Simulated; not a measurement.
# Mg2W4O8, PBE: a self-consistent calculation at fixed positions

Program: an electronic-structure code (development build), plane waves with its own PAW datasets. The cell is a known structure type with other elements put in, at an estimated volume. It was generated, and needn't be a real material.

## Input

Lengths are in Å, energies in eV and positions fractional. Keys for the starting density, mixing and convergence are left out.

```yaml
crystal:
  lattice:
    - [0.0, 4.28631887, 4.28631887]
    - [4.28631887, 0.0, 4.28631887]
    - [4.28631887, 4.28631887, 0.0]
  atoms:
    - { symbol: Mg, position: [0.125, 0.125, 0.125], spin: 0.0 }
    - { symbol: Mg, position: [0.875, 0.875, 0.875], spin: 0.0 }
    - { symbol: W, position: [0.5, 0.5, 0.5], spin: 1.0 }
    - { symbol: W, position: [0.0, 0.5, 0.5], spin: 1.0 }
    - { symbol: W, position: [0.5, 0.5, 0.0], spin: 1.0 }
    - { symbol: W, position: [0.5, 0.0, 0.5], spin: 1.0 }
    - { symbol: O, position: [0.2616, 0.2616, 0.2616], spin: 0.0 }
    - { symbol: O, position: [0.2848, 0.7384, 0.7384], spin: 0.0 }
    - { symbol: O, position: [0.2616, 0.2616, 0.7152], spin: 0.0 }
    - { symbol: O, position: [0.7384, 0.2848, 0.7384], spin: 0.0 }
    - { symbol: O, position: [0.7152, 0.2616, 0.2616], spin: 0.0 }
    - { symbol: O, position: [0.7384, 0.7384, 0.7384], spin: 0.0 }
    - { symbol: O, position: [0.2616, 0.7152, 0.2616], spin: 0.0 }
    - { symbol: O, position: [0.7384, 0.7384, 0.2848], spin: 0.0 }
kpoints:
  mp_grid: { grid: [4, 4, 4], shift: [0.0, 0.0, 0.0] }
magnetization:
  spin_polarized: true
scf:
  occupations: { method: fermi_dirac }
hamiltonian:
  pseudopotentials: { kind: paw }
  xc: pbe
basis:
  ecutwfc: 420
```

## Result

- Free energy: -49925.6323 eV per cell, -3566.1166 eV per atom (its zero depends on the PAW datasets)
- Energy extrapolated to zero smearing: -49925.5486 eV per cell
- Valence electrons: 124
- k-points at the start of the run: 36 (the crystal's symmetry wasn't imposed)
- Spin: collinear
- Total spin moment of the cell: about 0.0 μB

Electrons near each atom are the smooth valence density's integral over a sphere (radii in Å: Mg 1.40, W 1.40, O 0.95). The spheres may overlap, only waves up to 11 Å⁻¹ are summed, and the values aren't ionic charges. The spin moments are the program's own, from other spheres that don't overlap.

| Atom | Electrons | Spin moment, μB |
|---|---|---|
| Mg 1 | 9.50 | 0.00 |
| Mg 2 | 9.50 | 0.00 |
| W 3 | 13.12 | -0.49 |
| W 4 | 13.12 | -0.49 |
| W 5 | 13.12 | 0.49 |
| W 6 | 13.12 | 0.49 |
| O 7 | 5.86 | 0.01 |
| O 8 | 5.86 | 0.01 |
| O 9 | 5.86 | -0.01 |
| O 10 | 5.86 | -0.01 |
| O 11 | 5.86 | 0.01 |
| O 12 | 5.86 | 0.01 |
| O 13 | 5.86 | -0.01 |
| O 14 | 5.86 | -0.01 |

Long-wave Fourier components of the smooth valence density, as its integral over the cell times exp(-iG·r), in electrons:

| h k l | d, Å | Re | Im |
|---|---|---|---|
| 0 0 1 | 4.949 | -14.3 | 0.00 |
| 0 1 0 | 4.949 | -14.3 | 0.00 |
| 1 0 0 | 4.949 | -14.3 | 0.00 |
| 1 1 1 | 4.949 | 14.3 | 0.00 |
| 0 1 -1 | 3.031 | 14.9 | 0.00 |
| 1 0 -1 | 3.031 | 14.9 | 0.00 |
| 1 1 2 | 3.031 | -14.9 | 0.00 |
| 1 2 1 | 3.031 | -14.9 | 0.00 |
| 1 -1 0 | 3.031 | 14.9 | 0.00 |
| 2 1 1 | 3.031 | -14.9 | 0.00 |
| 0 1 2 | 2.585 | -20.6 | 0.00 |
| 0 2 1 | 2.585 | -20.6 | 0.00 |
| 1 0 2 | 2.585 | -20.6 | 0.00 |
| 1 1 -1 | 2.585 | 20.6 | 0.00 |

This state isn't known to be the ground state.
